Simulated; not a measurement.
# O4Hf2, PBEsol: a self-consistent calculation at fixed positions

Program: an electronic-structure code (development build), plane waves with its own PAW datasets. The cell is a known structure type with other elements put in, at an estimated volume. It was generated, and needn't be a real material.

## Input

Lengths are in Å, energies in eV and positions fractional. Keys for the starting density, mixing and convergence are left out.

```yaml
crystal:
  lattice:
    - [5.111985, 0.0, 0.0]
    - [0.0, 5.111985, 0.0]
    - [0.0, 0.0, 2.967236]
  atoms:
    - { symbol: O, position: [0.3018, 0.3018, 0.0] }
    - { symbol: O, position: [0.1982, 0.8018, 0.5] }
    - { symbol: O, position: [0.6982, 0.6982, 0.0] }
    - { symbol: O, position: [0.8018, 0.1982, 0.5] }
    - { symbol: Hf, position: [0.0, 0.0, 0.0] }
    - { symbol: Hf, position: [0.5, 0.5, 0.5] }
kpoints:
  mp_grid: { grid: [4, 4, 6], shift: [0.0, 0.0, 0.0] }
magnetization:
  spin_polarized: false
scf:
  occupations: { method: methfessel_paxton, width: 0.1322 }
  lower_state_search: "off"
hamiltonian:
  pseudopotentials: { kind: paw }
  xc: pbesol
basis:
  ecutwfc: 420
```

## Result

- Free energy: -33449.4255 eV per cell, -5574.9043 eV per atom (its zero depends on the PAW datasets)
- Energy extrapolated to zero smearing: -33449.4255 eV per cell
- Valence electrons: 76
- k-points at the start of the run: 24
- Spin: not polarised

Electrons near each atom are the smooth valence density's integral over a sphere (radii in Å: O 0.95, Hf 1.40). The spheres may overlap, only waves up to 11 Å⁻¹ are summed, and the values aren't ionic charges.

| Atom | Electrons |
|---|---|
| O 1 | 5.77 |
| O 2 | 5.77 |
| O 3 | 5.77 |
| O 4 | 5.77 |
| Hf 5 | 24.39 |
| Hf 6 | 24.39 |

Long-wave Fourier components of the smooth valence density, as its integral over the cell times exp(-iG·r), in electrons:

| h k l | d, Å | Re | Im |
|---|---|---|---|
| 1 1 0 | 3.615 | 40.4 | 0.00 |
| 1 -1 0 | 3.615 | 40.4 | 0.00 |
| 0 1 1 | 2.566 | 25.8 | 0.00 |
| 0 1 -1 | 2.566 | 25.8 | 0.00 |
| 1 0 1 | 2.566 | 25.8 | 0.00 |
| 1 0 -1 | 2.566 | 25.8 | 0.00 |
| 0 2 0 | 2.556 | 18.3 | 0.00 |
| 2 0 0 | 2.556 | 18.3 | 0.00 |
| 1 1 1 | 2.293 | -12.9 | 0.00 |
| 1 1 -1 | 2.293 | -12.9 | 0.00 |
| 1 -1 1 | 2.293 | 12.9 | 0.00 |
| 1 -1 -1 | 2.293 | 12.9 | 0.00 |
| 1 2 0 | 2.286 | 8.35 | 0.00 |
| 1 -2 0 | 2.286 | -8.35 | 0.00 |

This state isn't known to be the ground state.
